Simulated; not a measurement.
# Na6O5Pb, PBE: a self-consistent calculation at fixed positions

Program: an electronic-structure code (development build), plane waves with its own PAW datasets. The cell is strained, with displaced atoms. It was generated, and needn't be a real material.

## Input

Lengths are in Å, energies in eV and positions fractional. Keys for the starting density, mixing and convergence are left out.

```yaml
crystal:
  lattice:
    - [-0.060437, 0.014194, 5.715506]
    - [3.864118, -3.703783, 2.805888]
    - [3.972181, 3.751409, -2.889889]
  atoms:
    - { symbol: Na, position: [0.325614, 0.981516, 0.61588] }
    - { symbol: Na, position: [0.259945, 0.391485, 0.980939] }
    - { symbol: Na, position: [0.696388, 0.998901, 0.370613] }
    - { symbol: Na, position: [0.705163, 0.540388, 0.9788] }
    - { symbol: O, position: [0.974829, 0.281703, 0.267543] }
    - { symbol: O, position: [0.249776, 0.741348, 0.269837] }
    - { symbol: O, position: [0.979301, 0.722583, 0.699453] }
    - { symbol: O, position: [0.706997, 0.277111, 0.72462] }
    - { symbol: O, position: [0.458725, 0.987544, 0.006302] }
    - { symbol: Na, position: [0.732451, 0.500148, 0.49868] }
    - { symbol: Na, position: [0.286463, 0.488359, 0.510307] }
    - { symbol: Pb, position: [0.054427, 0.004369, 0.005766] }
kpoints:
  mp_grid: { grid: [4, 4, 4], shift: [0.0, 0.5, 0.0] }
magnetization:
  spin_polarized: false
scf:
  occupations: { method: cold, width: 0.051 }
  lower_state_search: "off"
hamiltonian:
  pseudopotentials: { kind: paw }
  xc: pbe
basis:
  ecutwfc: 420
```

## Result

- Free energy: -23663.0769 eV per cell, -1971.9231 eV per atom (its zero depends on the PAW datasets)
- Energy extrapolated to zero smearing: -23663.0769 eV per cell
- Valence electrons: 98
- k-points at the start of the run: 32
- Spin: not polarised

Electrons near each atom are the smooth valence density's integral over a sphere (radii in Å: Na 1.40, O 0.95, Pb 1.40). The spheres may overlap, only waves up to 11 Å⁻¹ are summed, and the values aren't ionic charges.

| Atom | Electrons |
|---|---|
| Na 1 | 8.46 |
| Na 2 | 8.48 |
| Na 3 | 8.60 |
| Na 4 | 8.78 |
| O 5 | 5.62 |
| O 6 | 5.67 |
| O 7 | 5.58 |
| O 8 | 5.68 |
| O 9 | 5.63 |
| Na 10 | 8.65 |
| Na 11 | 8.74 |
| Pb 12 | 12.25 |

Long-wave Fourier components of the smooth valence density, as the integral over the cell of the density times exp(-iG·r), in electrons:

| h k l | d, Å | Re | Im |
|---|---|---|---|
| 0 0 1 | 5.440 | 1.22 | 1.07 |
| 0 1 0 | 5.372 | -0.53 | -2.30 |
| 1 0 -1 | 4.665 | 7.02 | -2.96 |
| 1 1 0 | 4.571 | 5.92 | -6.30 |
| 1 0 0 | 4.550 | 2.57 | -3.11 |
| 1 1 -1 | 4.527 | 2.09 | -5.76 |
| 0 1 1 | 3.917 | 6.69 | -7.10 |
| 0 1 -1 | 3.734 | 6.19 | -0.17 |
| 1 0 -2 | 2.999 | 1.63 | -4.72 |
| 1 -1 -1 | 2.982 | -5.38 | -4.60 |
| 1 1 1 | 2.955 | -1.08 | -7.43 |
| 1 2 0 | 2.927 | -4.04 | -1.22 |
| 1 1 -2 | 2.920 | 0.71 | -5.56 |
| 1 -1 0 | 2.911 | -3.28 | -5.35 |

This state isn't known to be the ground state.
